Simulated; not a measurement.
# Mg2Na2As2, LDA: a self-consistent calculation at fixed positions

Program: an electronic-structure code (development build), plane waves with its own PAW datasets. The cell matches entry 9008321 of the Crystallography Open Database, at 1.032 times its volume per atom.

## Input

Lengths are in Å, energies in eV and positions fractional. Keys for the starting density, mixing and convergence are left out.

```yaml
crystal:
  lattice:
    - [4.46842118, 0.0, 0.0]
    - [0.0, 4.46842118, 0.0]
    - [0.0, 0.0, 7.21293315]
  atoms:
    - { symbol: Mg, position: [0.0, 0.0, 0.0] }
    - { symbol: Mg, position: [0.5, 0.5, 0.0] }
    - { symbol: Na, position: [0.5, 0.0, 0.6539] }
    - { symbol: Na, position: [0.0, 0.5, 0.3461] }
    - { symbol: As, position: [0.5, 0.0, 0.2234] }
    - { symbol: As, position: [0.0, 0.5, 0.7766] }
kpoints:
  mp_grid: { grid: [4, 4, 3], shift: [0.0, 0.0, 0.0] }
magnetization:
  spin_polarized: false
scf:
  occupations: { method: gaussian, width: 0.0312 }
  lower_state_search: "off"
hamiltonian:
  pseudopotentials: { kind: paw }
  xc: lda
basis:
  ecutwfc: 420
```

## Result

- Free energy: -16287.3887 eV per cell, -2714.5648 eV per atom (its zero depends on the PAW datasets)
- Energy extrapolated to zero smearing: -16287.3887 eV per cell
- Valence electrons: 68
- k-points at the start of the run: 12
- Spin: not polarised

Electrons near each atom are the smooth valence density's integral over a sphere (radii in Å: Mg 1.40, Na 1.40, As 1.40). The spheres may overlap, only waves up to 11 Å⁻¹ are summed, and the values aren't ionic charges.

| Atom | Electrons |
|---|---|
| Mg 1 | 8.97 |
| Mg 2 | 8.97 |
| Na 3 | 8.23 |
| Na 4 | 8.23 |
| As 5 | 14.06 |
| As 6 | 14.06 |

Long-wave Fourier components of the smooth valence density, as its integral over the cell times exp(-iG·r), in electrons:

| h k l | d, Å | Re | Im |
|---|---|---|---|
| 0 0 1 | 7.213 | 13.6 | 0.00 |
| 0 1 1 | 3.799 | 0.00 | -11.1 |
| 0 1 -1 | 3.799 | 0.00 | 11.1 |
| 1 0 1 | 3.799 | 0.00 | 11.1 |
| 1 0 -1 | 3.799 | 0.00 | -11.1 |
| 0 0 2 | 3.607 | -11.1 | 0.00 |
| 1 1 0 | 3.160 | -20.0 | 0.00 |
| 1 -1 0 | 3.160 | -20.0 | 0.00 |
| 1 1 1 | 2.894 | 18.1 | 0.00 |
| 1 1 -1 | 2.894 | 18.1 | 0.00 |
| 1 -1 1 | 2.894 | 18.1 | 0.00 |
| 1 -1 -1 | 2.894 | 18.1 | 0.00 |
| 0 1 2 | 2.806 | 0.00 | -18.5 |
| 0 1 -2 | 2.806 | 0.00 | 18.5 |

This state isn't known to be the ground state.
